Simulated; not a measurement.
# Pt4P8, PBE: a self-consistent calculation at fixed positions

Program: an electronic-structure code (development build), plane waves with its own PAW datasets. The cell is a slab in vacuum. It was generated, and needn't be a real material.

## Input

Lengths are in Å, energies in eV and positions fractional. Keys for the starting density, mixing and convergence are left out.

```yaml
crystal:
  lattice:
    - [5.627881, 0.0, 0.0]
    - [0.016578, -5.624615, 0.0]
    - [0.0, 0.0, 14.225551]
  atoms:
    - { symbol: Pt, position: [0.007149, 0.013171, 0.100039] }
    - { symbol: Pt, position: [0.496704, 0.009538, 0.292873] }
    - { symbol: Pt, position: [0.006025, 0.507867, 0.295265] }
    - { symbol: Pt, position: [0.50973, 0.499387, 0.097469] }
    - { symbol: P, position: [0.389781, 0.389532, 0.255803] }
    - { symbol: P, position: [0.911077, 0.601817, 0.142752] }
    - { symbol: P, position: [0.610034, 0.106973, 0.060743] }
    - { symbol: P, position: [0.10444, 0.900128, 0.339673] }
    - { symbol: P, position: [0.604449, 0.607633, 0.338591] }
    - { symbol: P, position: [0.105808, 0.391823, 0.053689] }
    - { symbol: P, position: [0.400378, 0.890708, 0.140389] }
    - { symbol: P, position: [0.893169, 0.105816, 0.257685] }
kpoints:
  mp_grid: { grid: [3, 3, 1], shift: [0.5, 0.0, 0.0] }
magnetization:
  spin_polarized: false
scf:
  occupations: { method: fermi_dirac }
  lower_state_search: "off"
hamiltonian:
  pseudopotentials: { kind: paw }
  xc: pbe
basis:
  ecutwfc: 420
```

## Result

- Free energy: -56140.1764 eV per cell, -4678.3480 eV per atom (its zero depends on the PAW datasets)
- Energy extrapolated to zero smearing: -56140.1243 eV per cell
- Valence electrons: 112
- k-points at the start of the run: 5
- Spin: not polarised

Electrons near each atom are the smooth valence density's integral over a sphere (radii in Å: Pt 1.40, P 1.39). The spheres may overlap, only waves up to 11 Å⁻¹ are summed, and the values aren't ionic charges.

| Atom | Electrons |
|---|---|
| Pt 1 | 17.31 |
| Pt 2 | 17.37 |
| Pt 3 | 17.35 |
| Pt 4 | 17.25 |
| P 5 | 5.17 |
| P 6 | 5.11 |
| P 7 | 4.96 |
| P 8 | 4.93 |
| P 9 | 4.78 |
| P 10 | 4.92 |
| P 11 | 5.17 |
| P 12 | 5.13 |

Long-wave Fourier components of the smooth valence density, as the integral over the cell of the density times exp(-iG·r), in electrons:

| h k l | d, Å | Re | Im |
|---|---|---|---|
| 0 0 1 | 14.226 | 28.4 | -82.5 |
| 0 0 2 | 7.113 | -24.5 | -19.1 |
| 1 0 0 | 5.628 | 0.24 | -0.83 |
| 0 1 0 | 5.625 | 0.03 | -1.72 |
| 1 0 1 | 5.233 | -1.02 | 0.13 |
| 1 0 -1 | 5.233 | 0.54 | 0.53 |
| 0 1 1 | 5.231 | -0.02 | -4.95 |
| 0 1 -1 | 5.231 | -0.25 | -4.18 |
| 0 0 3 | 4.742 | 17.6 | -11.1 |
| 1 0 2 | 4.413 | 0.48 | 1.05 |
| 1 0 -2 | 4.413 | -0.73 | 0.45 |
| 0 1 2 | 4.412 | -3.78 | -2.12 |
| 0 1 -2 | 4.412 | 2.26 | -1.33 |
| 1 1 0 | 3.984 | -0.15 | -0.60 |

This state isn't known to be the ground state.
